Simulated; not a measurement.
# B8P7, PBE: a self-consistent calculation at fixed positions

Program: an electronic-structure code (development build), plane waves with its own PAW datasets. The cell is a crystal's, with a point defect. It was generated, and needn't be a real material.

## Input

Lengths are in Å, energies in eV and positions fractional. Keys for the starting density, mixing and convergence are left out.

```yaml
crystal:
  lattice:
    - [0.0, 4.50316902, 4.50316902]
    - [4.50316902, 0.0, 4.50316902]
    - [4.50316902, 4.50316902, 0.0]
  atoms:
    - { symbol: B, position: [0.0, 0.0, 0.0] }
    - { symbol: B, position: [0.0, 0.0, 0.5] }
    - { symbol: B, position: [0.0, 0.5, 0.0] }
    - { symbol: B, position: [0.0, 0.5, 0.5], spin: 0.25 }
    - { symbol: B, position: [0.5, 0.0, 0.0] }
    - { symbol: B, position: [0.5, 0.0, 0.5], spin: 0.25 }
    - { symbol: B, position: [0.5, 0.5, 0.0], spin: 0.25 }
    - { symbol: B, position: [0.5, 0.5, 0.5], spin: 0.25 }
    - { symbol: P, position: [0.125, 0.125, 0.125] }
    - { symbol: P, position: [0.125, 0.125, 0.625] }
    - { symbol: P, position: [0.125, 0.625, 0.125] }
    - { symbol: P, position: [0.125, 0.625, 0.625] }
    - { symbol: P, position: [0.625, 0.125, 0.125] }
    - { symbol: P, position: [0.625, 0.125, 0.625] }
    - { symbol: P, position: [0.625, 0.625, 0.125] }
kpoints:
  mp_grid: { grid: [4, 4, 4], shift: [0.0, 0.0, 0.0] }
magnetization:
  spin_polarized: true
scf:
  occupations: { method: fermi_dirac, width: 0.014 }
hamiltonian:
  pseudopotentials: { kind: paw }
  xc: pbe
basis:
  ecutwfc: 420
total_charge: 2
```

## Result

- Free energy: -6554.4270 eV per cell, -436.9618 eV per atom (its zero depends on the PAW datasets)
- Energy extrapolated to zero smearing: -6554.4244 eV per cell
- Valence electrons: 57
- k-points at the start of the run: 8
- Spin: collinear, with every site's spin moment under 0.01 μB

Electrons near each atom are the smooth valence density's integral over a sphere (radii in Å: B 1.15, P 1.39). The spheres may overlap, only waves up to 11 Å⁻¹ are summed, and the values aren't ionic charges.

| Atom | Electrons |
|---|---|
| B 1 | 3.26 |
| B 2 | 3.26 |
| B 3 | 3.26 |
| B 4 | 2.85 |
| B 5 | 3.26 |
| B 6 | 2.85 |
| B 7 | 2.85 |
| B 8 | 2.85 |
| P 9 | 5.10 |
| P 10 | 5.12 |
| P 11 | 5.12 |
| P 12 | 5.12 |
| P 13 | 5.12 |
| P 14 | 5.12 |
| P 15 | 5.12 |

Long-wave Fourier components of the smooth valence density, as its integral over the cell times exp(-iG·r), in electrons:

| h k l | d, Å | Re | Im |
|---|---|---|---|
| 0 0 1 | 5.200 | 2.64 | -2.52 |
| 0 1 0 | 5.200 | 2.64 | -2.52 |
| 1 0 0 | 5.200 | 2.64 | -2.52 |
| 1 1 1 | 5.200 | -2.64 | -2.52 |
| 0 1 1 | 4.503 | 0.00 | 3.20 |
| 1 0 1 | 4.503 | 0.00 | 3.20 |
| 1 1 0 | 4.503 | 0.00 | 3.20 |
| 0 1 -1 | 3.184 | -2.07 | 0.00 |
| 1 0 -1 | 3.184 | -2.07 | 0.00 |
| 1 1 2 | 3.184 | 2.07 | 0.00 |
| 1 -1 0 | 3.184 | -2.07 | 0.00 |
| 1 2 1 | 3.184 | 2.07 | 0.00 |
| 2 1 1 | 3.184 | 2.07 | 0.00 |
| 0 1 2 | 2.716 | -0.83 | -1.03 |

This state isn't known to be the ground state.
